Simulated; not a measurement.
# Ge2Se2, r2SCAN: a self-consistent calculation at fixed positions

Program: an electronic-structure code (development build), plane waves with its own PAW datasets. The cell is a known structure type with other elements put in, then strained and with its atoms displaced. It was generated, and needn't be a real material.

## Input

Lengths are in Å, energies in eV and positions fractional. Keys for the starting density, mixing and convergence are left out.

```yaml
crystal:
  lattice:
    - [4.07671, -0.112828, 0.019401]
    - [2.191563, -5.441085, -0.064434]
    - [-0.019437, -0.054696, -4.082888]
  atoms:
    - { symbol: Ge, position: [0.111373, 0.748891, 0.708886] }
    - { symbol: Ge, position: [0.915426, 0.253526, 0.204381] }
    - { symbol: Se, position: [0.384036, 0.268936, 0.695317] }
    - { symbol: Se, position: [0.565731, 0.730061, 0.278685] }
kpoints:
  mp_grid: { grid: [5, 4, 5], shift: [0.0, 0.5, 0.5] }
magnetization:
  spin_polarized: false
scf:
  occupations: { method: gaussian, width: 0.018 }
  lower_state_search: "off"
hamiltonian:
  pseudopotentials: { kind: paw }
  xc: r2scan
basis:
  ecutwfc: 500
```

## Result

- Free energy: -19562.3134 eV per cell, -4890.5784 eV per atom (its zero depends on the PAW datasets)
- Energy extrapolated to zero smearing: -19562.3134 eV per cell
- Valence electrons: 60
- k-points at the start of the run: 50
- Spin: not polarised

Electrons near each atom are the smooth valence density's integral over a sphere (radii in Å: Ge 1.40, Se 1.40). The spheres may overlap, only waves up to 11 Å⁻¹ are summed, and the values aren't ionic charges.

| Atom | Electrons |
|---|---|
| Ge 1 | 12.57 |
| Ge 2 | 12.48 |
| Se 3 | 14.97 |
| Se 4 | 15.04 |

Long-wave Fourier components of the smooth valence density, as the integral over the cell of the density times exp(-iG·r), in electrons:

| h k l | d, Å | Re | Im |
|---|---|---|---|
| 0 1 0 | 5.377 | -3.72 | 0.00 |
| 0 0 1 | 4.082 | -6.27 | -0.44 |
| 1 1 0 | 3.881 | 1.51 | -2.83 |
| 1 0 0 | 3.739 | -3.07 | -4.71 |
| 0 1 1 | 3.295 | 3.39 | -3.33 |
| 0 1 -1 | 3.209 | -1.85 | -3.83 |
| 1 1 -1 | 2.813 | 34.8 | -3.82 |
| 1 1 1 | 2.812 | -30.2 | -6.50 |
| 1 0 -1 | 2.784 | -16.0 | 3.07 |
| 1 2 0 | 2.769 | 4.12 | 4.73 |
| 1 0 1 | 2.731 | 25.2 | 5.62 |
| 0 2 0 | 2.688 | -37.5 | 0.16 |
| 1 -1 0 | 2.618 | 2.18 | 2.78 |
| 1 2 1 | 2.307 | -18.7 | -4.00 |

This state isn't known to be the ground state.
